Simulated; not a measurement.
# Br2Yb2O2, r2SCAN: a self-consistent calculation at fixed positions

Program: an electronic-structure code (development build), plane waves with its own PAW datasets. The cell is strained, with displaced atoms. It was generated, and needn't be a real material.

## Input

Lengths are in Å, energies in eV and positions fractional. Keys for the starting density, mixing and convergence are left out.

```yaml
crystal:
  lattice:
    - [3.901616, 0.050338, 0.005417]
    - [0.050338, 3.83117, -0.102774]
    - [0.011892, -0.225631, 8.497459]
  atoms:
    - { symbol: Br, position: [0.970492, 0.565475, 0.667406] }
    - { symbol: Br, position: [0.437495, 0.027034, 0.321565] }
    - { symbol: Yb, position: [0.012903, 0.480572, 0.120055] }
    - { symbol: Yb, position: [0.415595, 0.93358, 0.901998] }
    - { symbol: O, position: [0.980378, 0.024083, 0.014273] }
    - { symbol: O, position: [0.480327, 0.451731, 0.012516] }
kpoints:
  mp_grid: { grid: [5, 5, 2], shift: [0.0, 0.0, 0.5] }
magnetization:
  spin_polarized: false
scf:
  occupations: { method: fermi_dirac }
  lower_state_search: standard
hamiltonian:
  pseudopotentials: { kind: paw }
  xc: r2scan
basis:
  ecutwfc: 500
```

## Result

- Free energy: -34344.0289 eV per cell, -5724.0048 eV per atom (its zero depends on the PAW datasets)
- Energy extrapolated to zero smearing: -34343.7946 eV per cell
- Valence electrons: 74
- k-points at the start of the run: 25
- Spin: not polarised

Electrons near each atom are the smooth valence density's integral over a sphere (radii in Å: Br 1.40, Yb 1.40, O 0.95). The spheres may overlap, only waves up to 11 Å⁻¹ are summed, and the values aren't ionic charges.

| Atom | Electrons |
|---|---|
| Br 1 | 6.04 |
| Br 2 | 6.09 |
| Yb 3 | 22.47 |
| Yb 4 | 22.37 |
| O 5 | 5.91 |
| O 6 | 5.85 |

Long-wave Fourier components of the smooth valence density, as the integral over the cell of the density times exp(-iG·r), in electrons:

| h k l | d, Å | Re | Im |
|---|---|---|---|
| 0 0 1 | 8.488 | 40.5 | -3.60 |
| 0 0 2 | 4.244 | 13.0 | -3.24 |
| 1 0 0 | 3.901 | 2.74 | -11.8 |
| 0 1 0 | 3.826 | -0.97 | 3.91 |
| 0 1 -1 | 3.560 | 8.43 | -13.5 |
| 1 0 1 | 3.550 | 2.37 | -22.9 |
| 1 0 -1 | 3.539 | -2.21 | 6.54 |
| 0 1 1 | 3.420 | -6.95 | 16.6 |
| 0 1 -2 | 2.920 | 10.8 | -34.2 |
| 1 0 2 | 2.877 | 4.10 | -35.5 |
| 1 0 -2 | 2.866 | -10.9 | 30.6 |
| 0 0 3 | 2.829 | -0.93 | 1.37 |
| 0 1 2 | 2.769 | -3.46 | 32.3 |
| 1 1 0 | 2.768 | -21.0 | -11.6 |

This state isn't known to be the ground state.
